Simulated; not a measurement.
# F10Hf4Mn2, r2SCAN: a self-consistent calculation at fixed positions

Program: an electronic-structure code (development build), plane waves with its own PAW datasets. The cell is a known structure type with other elements put in, then strained and with its atoms displaced. It was generated, and needn't be a real material.

## Input

Lengths are in Å, energies in eV and positions fractional. Keys for the starting density, mixing and convergence are left out.

```yaml
crystal:
  lattice:
    - [-0.054661, 5.418467, -0.051989]
    - [5.521919, -2.764557, 0.015314]
    - [3.084324, 0.041164, -7.487525]
  atoms:
    - { symbol: F, position: [0.187577, 0.023787, 0.755322] }
    - { symbol: F, position: [0.791654, 0.00548, 0.243846] }
    - { symbol: F, position: [0.017695, 0.35731, 0.851148] }
    - { symbol: F, position: [0.661584, 0.63659, 0.655353] }
    - { symbol: F, position: [0.977533, 0.641, 0.141147] }
    - { symbol: F, position: [0.320833, 0.363377, 0.355196] }
    - { symbol: Hf, position: [0.654326, 0.267112, 0.756168] }
    - { symbol: Hf, position: [0.338872, 0.731946, 0.740635] }
    - { symbol: Hf, position: [0.370929, 0.726193, 0.240507] }
    - { symbol: Hf, position: [0.631563, 0.274946, 0.234417] }
    - { symbol: Mn, position: [0.007281, 0.010632, 0.015512] }
    - { symbol: Mn, position: [0.986291, 0.001853, 0.491988] }
    - { symbol: F, position: [0.41398, 0.215163, 0.025497] }
    - { symbol: F, position: [0.240944, 0.840485, 0.465137] }
    - { symbol: F, position: [0.616546, 0.828288, 0.95231] }
    - { symbol: F, position: [0.793405, 0.195005, 0.537463] }
kpoints:
  mp_grid: { grid: [4, 4, 3], shift: [0.5, 0.5, 0.0] }
magnetization:
  spin_polarized: false
scf:
  occupations: { method: cold, width: 0.0744 }
  lower_state_search: "off"
hamiltonian:
  pseudopotentials: { kind: paw }
  xc: r2scan
basis:
  ecutwfc: 500
```

## Result

- Free energy: -78833.5567 eV per cell, -4927.0973 eV per atom (its zero depends on the PAW datasets)
- Energy extrapolated to zero smearing: -78833.5539 eV per cell
- Valence electrons: 204
- k-points at the start of the run: 24
- Spin: not polarised

Electrons near each atom are the smooth valence density's integral over a sphere (radii in Å: F 0.96, Hf 1.40, Mn 1.40). The spheres may overlap, only waves up to 11 Å⁻¹ are summed, and the values aren't ionic charges.

| Atom | Electrons |
|---|---|
| F 1 | 6.73 |
| F 2 | 6.79 |
| F 3 | 6.86 |
| F 4 | 6.78 |
| F 5 | 6.81 |
| F 6 | 6.82 |
| Hf 7 | 24.09 |
| Hf 8 | 23.98 |
| Hf 9 | 24.06 |
| Hf 10 | 24.07 |
| Mn 11 | 14.59 |
| Mn 12 | 14.53 |
| F 13 | 6.79 |
| F 14 | 6.75 |
| F 15 | 6.74 |
| F 16 | 6.76 |

Long-wave Fourier components of the smooth valence density, as its integral over the cell times exp(-iG·r), in electrons:

| h k l | d, Å | Re | Im |
|---|---|---|---|
| 0 0 1 | 7.481 | 4.04 | -0.48 |
| 0 1 1 | 5.232 | -0.61 | -3.45 |
| 0 1 0 | 5.075 | 20.9 | -3.31 |
| 1 -1 0 | 4.831 | -31.1 | 2.40 |
| 1 0 0 | 4.728 | -25.1 | 1.11 |
| 1 0 1 | 4.404 | -2.27 | 6.39 |
| 1 -1 -1 | 4.403 | -1.22 | 2.89 |
| 1 -1 1 | 3.784 | 2.07 | -9.28 |
| 0 1 2 | 3.781 | 44.1 | -0.14 |
| 0 0 2 | 3.740 | -52.0 | -6.81 |
| 1 0 -1 | 3.685 | -2.66 | -1.46 |
| 0 1 -1 | 3.607 | -1.66 | -3.03 |
| 1 0 2 | 3.259 | 66.4 | 2.23 |
| 1 -1 -2 | 3.227 | 71.6 | -3.64 |

This state isn't known to be the ground state.
